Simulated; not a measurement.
# Al6Y6Ge4Ni2Be, r2SCAN: a self-consistent calculation at fixed positions

Program: an electronic-structure code (development build), plane waves with its own PAW datasets. The cell is a crystal's, with a point defect. It was generated, and needn't be a real material.

## Input

Lengths are in Å, energies in eV and positions fractional. Keys for the starting density, mixing and convergence are left out.

```yaml
crystal:
  lattice:
    - [6.76378, 0.04462, -0.017001]
    - [0.04462, 6.915842, -0.009507]
    - [-0.02034, -0.011375, 8.171805]
  atoms:
    - { symbol: Al, position: [0.232392, 0.995561, 0.249046] }
    - { symbol: Al, position: [0.233904, 0.000939, 0.749024] }
    - { symbol: Al, position: [0.762487, 0.792863, 0.254572] }
    - { symbol: Al, position: [0.775351, 0.76928, 0.75624] }
    - { symbol: Al, position: [0.999316, 0.190204, 0.252718] }
    - { symbol: Al, position: [0.034581, 0.207076, 0.75937] }
    - { symbol: "Y", position: [0.586879, 0.002216, 0.989542] }
    - { symbol: "Y", position: [0.586637, 0.004108, 0.483063] }
    - { symbol: "Y", position: [0.408278, 0.402481, 0.01162] }
    - { symbol: "Y", position: [0.39523, 0.392503, 0.513537] }
    - { symbol: "Y", position: [0.008783, 0.583262, 0.998563] }
    - { symbol: "Y", position: [0.993833, 0.600559, 0.510538] }
    - { symbol: Ge, position: [0.348246, 0.685656, 0.257346] }
    - { symbol: Ge, position: [0.338478, 0.697183, 0.727401] }
    - { symbol: Ge, position: [0.669527, 0.335007, 0.245066] }
    - { symbol: Ge, position: [0.668603, 0.358623, 0.765588] }
    - { symbol: Ni, position: [0.011978, 0.998837, 0.996372] }
    - { symbol: Ni, position: [0.975856, 0.988565, 0.507175] }
    - { symbol: Be, position: [0.259285, 0.849689, 0.541534] }
kpoints:
  mp_grid: { grid: [3, 3, 3], shift: [0.5, 0.0, 0.0] }
magnetization:
  spin_polarized: false
scf:
  occupations: { method: fermi_dirac }
  lower_state_search: "off"
hamiltonian:
  pseudopotentials: { kind: paw }
  xc: r2scan
basis:
  ecutwfc: 500
```

## Result

- Free energy: -55392.1099 eV per cell, -2915.3742 eV per atom (its zero depends on the PAW datasets)
- Energy extrapolated to zero smearing: -55391.9123 eV per cell
- Valence electrons: 178
- k-points at the start of the run: 14
- Spin: not polarised

Electrons near each atom are the smooth valence density's integral over a sphere (radii in Å: Al 1.40, Y 1.40, Ge 1.40, Ni 1.38, Be 1.31). The spheres may overlap, only waves up to 11 Å⁻¹ are summed, and the values aren't ionic charges.

| Atom | Electrons |
|---|---|
| Al 1 | 2.53 |
| Al 2 | 2.89 |
| Al 3 | 2.08 |
| Al 4 | 2.09 |
| Al 5 | 2.40 |
| Al 6 | 2.42 |
| Y 7 | 8.96 |
| Y 8 | 9.10 |
| Y 9 | 9.09 |
| Y 10 | 9.00 |
| Y 11 | 8.88 |
| Y 12 | 9.02 |
| Ge 13 | 13.13 |
| Ge 14 | 13.42 |
| Ge 15 | 13.08 |
| Ge 16 | 13.01 |
| Ni 17 | 17.66 |
| Ni 18 | 17.78 |
| Be 19 | 2.81 |

Long-wave Fourier components of the smooth valence density, as its integral over the cell times exp(-iG·r), in electrons:

| h k l | d, Å | Re | Im |
|---|---|---|---|
| 0 0 1 | 8.172 | -2.27 | 1.90 |
| 0 1 0 | 6.915 | 6.01 | 4.45 |
| 1 0 0 | 6.763 | -0.12 | -0.88 |
| 0 1 -1 | 5.286 | 0.14 | -5.27 |
| 0 1 1 | 5.272 | -3.61 | -6.55 |
| 1 0 -1 | 5.223 | -1.01 | -1.93 |
| 1 0 1 | 5.198 | 1.79 | 3.49 |
| 1 1 0 | 4.867 | 56.2 | 21.0 |
| 1 -1 0 | 4.804 | 0.71 | -3.84 |
| 1 1 -1 | 4.192 | -1.98 | -4.20 |
| 1 1 1 | 4.171 | 1.52 | -3.87 |
| 1 -1 -1 | 4.144 | -1.66 | -5.07 |
| 1 -1 1 | 4.138 | 3.66 | -2.40 |
| 0 0 2 | 4.086 | 21.4 | -2.21 |

This state isn't known to be the ground state.
